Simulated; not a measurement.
# Br2B6F4, PBE: a self-consistent calculation at fixed positions

Program: an electronic-structure code (development build), plane waves with its own PAW datasets. The cell is a known structure type with other elements put in, at an estimated volume. It was generated, and needn't be a real material.

## Input

Lengths are in Å, energies in eV and positions fractional. Keys for the starting density, mixing and convergence are left out.

```yaml
crystal:
  lattice:
    - [3.419859, 0.0, 0.0]
    - [-1.70993, 2.961686, 0.0]
    - [0.0, 0.0, 13.527345]
  atoms:
    - { symbol: Br, position: [0.0, 0.0, 0.5] }
    - { symbol: Br, position: [0.0, 0.0, 0.0] }
    - { symbol: B, position: [0.6688, 0.8344, 0.25] }
    - { symbol: B, position: [0.8344, 0.6688, 0.75] }
    - { symbol: B, position: [0.1656, 0.8344, 0.25] }
    - { symbol: B, position: [0.3312, 0.1656, 0.75] }
    - { symbol: B, position: [0.1656, 0.3312, 0.25] }
    - { symbol: B, position: [0.8344, 0.1656, 0.75] }
    - { symbol: F, position: [0.6667, 0.3333, 0.37005] }
    - { symbol: F, position: [0.3334, 0.6667, 0.87005] }
    - { symbol: F, position: [0.6667, 0.3333, 0.12995] }
    - { symbol: F, position: [0.3333, 0.6666, 0.62995] }
kpoints:
  mp_grid: { grid: [6, 6, 2], shift: [0.0, 0.0, 0.5] }
magnetization:
  spin_polarized: false
scf:
  occupations: { method: fermi_dirac, width: 0.0143 }
  lower_state_search: "off"
hamiltonian:
  pseudopotentials: { kind: paw }
  xc: pbe
basis:
  ecutwfc: 420
```

## Result

- Free energy: -9717.8858 eV per cell, -809.8238 eV per atom (its zero depends on the PAW datasets)
- Energy extrapolated to zero smearing: -9717.8822 eV per cell
- Valence electrons: 60
- k-points at the start of the run: 21
- Spin: not polarised

Electrons near each atom are the smooth valence density's integral over a sphere (radii in Å: Br 1.40, B 1.15, F 0.96). The spheres may overlap, only waves up to 11 Å⁻¹ are summed, and the values aren't ionic charges.

| Atom | Electrons |
|---|---|
| Br 1 | 5.75 |
| Br 2 | 5.75 |
| B 3 | 3.17 |
| B 4 | 3.17 |
| B 5 | 3.17 |
| B 6 | 3.17 |
| B 7 | 3.17 |
| B 8 | 3.17 |
| F 9 | 6.55 |
| F 10 | 6.55 |
| F 11 | 6.55 |
| F 12 | 6.55 |

Long-wave Fourier components of the smooth valence density, as its integral over the cell times exp(-iG·r), in electrons:

| h k l | d, Å | Re | Im |
|---|---|---|---|
| 0 0 2 | 6.764 | -4.98 | 0.00 |
| 0 0 4 | 3.382 | -6.34 | 0.00 |
| 0 1 0 | 2.962 | -4.09 | 0.00 |
| 1 0 0 | 2.962 | -4.09 | 0.00 |
| 1 -1 0 | 2.962 | -4.09 | 0.00 |
| 0 1 1 | 2.893 | -11.4 | 0.00 |
| 0 1 -1 | 2.893 | 11.4 | 0.00 |
| 1 0 1 | 2.893 | 11.4 | 0.00 |
| 1 0 -1 | 2.893 | -11.4 | 0.00 |
| 1 -1 1 | 2.893 | -11.4 | 0.00 |
| 1 -1 -1 | 2.893 | 11.4 | 0.00 |
| 0 1 2 | 2.713 | 4.04 | 0.00 |
| 0 1 -2 | 2.713 | 4.04 | 0.00 |
| 1 0 2 | 2.713 | 4.04 | 0.00 |

This state isn't known to be the ground state.
